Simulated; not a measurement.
# GeH4, BLYP: a self-consistent calculation at fixed positions

Program: an electronic-structure code (development build), plane waves with its own PAW datasets. The system is an isolated atom, molecule or cluster in a periodic box.

## Input

Lengths are in Å, energies in eV and positions fractional. Keys for the starting density, mixing and convergence are left out.

```yaml
crystal:
  lattice:
    - [13.270261, 0.0, 0.0]
    - [0.0, 13.182445, 0.0]
    - [0.0, 0.0, 13.124238]
  atoms:
    - { symbol: Ge, position: [0.469551183, 0.484413986, 0.533917762] }
    - { symbol: H, position: [0.590947601, 0.475665626, 0.559365713] }
    - { symbol: H, position: [0.409052399, 0.411777343, 0.586396397] }
    - { symbol: H, position: [0.467907818, 0.46145772, 0.413603603] }
    - { symbol: H, position: [0.436215631, 0.588222657, 0.531238295] }
kpoints:
  mp_grid: { grid: [1, 1, 1], shift: [0.0, 0.0, 0.0] }
magnetization:
  spin_polarized: false
scf:
  occupations: { method: fermi_dirac }
  lower_state_search: "off"
hamiltonian:
  pseudopotentials: { kind: paw }
  xc: blyp
basis:
  ecutwfc: 420
```

## Result

- Free energy: -4368.0740 eV per cell, -873.6148 eV per atom (its zero depends on the PAW datasets)
- Energy extrapolated to zero smearing: -4368.0740 eV per cell
- Valence electrons: 18
- k-points at the start of the run: 1
- Spin: not polarised

Electrons near each atom are the smooth valence density's integral over a sphere (radii in Å: Ge 1.40, H 0.66). The spheres may overlap, only waves up to 11 Å⁻¹ are summed, and the values aren't ionic charges.

| Atom | Electrons |
|---|---|
| Ge 1 | 13.59 |
| H 2 | 0.64 |
| H 3 | 0.76 |
| H 4 | 0.66 |
| H 5 | 0.75 |

Long-wave Fourier components of the smooth valence density, as its integral over the cell times exp(-iG·r), in electrons:

| h k l | d, Å | Re | Im |
|---|---|---|---|
| 1 0 0 | 13.270 | -16.9 | -3.14 |
| 0 1 0 | 13.182 | -17.2 | -1.72 |
| 0 0 1 | 13.124 | -16.9 | 3.39 |
| 1 1 0 | 9.352 | 15.9 | 4.51 |
| 1 -1 0 | 9.352 | 16.4 | 1.33 |
| 1 0 1 | 9.331 | 16.5 | -0.18 |
| 1 0 -1 | 9.331 | 15.3 | 6.06 |
| 0 1 1 | 9.301 | 16.5 | -1.66 |
| 0 1 -1 | 9.301 | 15.8 | 4.75 |
| 1 1 1 | 7.616 | -15.8 | -1.31 |
| 1 1 -1 | 7.616 | -14.2 | -7.04 |
| 1 -1 1 | 7.616 | -15.6 | 1.74 |
| 1 -1 -1 | 7.616 | -15.2 | -4.37 |
| 2 0 0 | 6.635 | 14.1 | 5.75 |

This state isn't known to be the ground state.
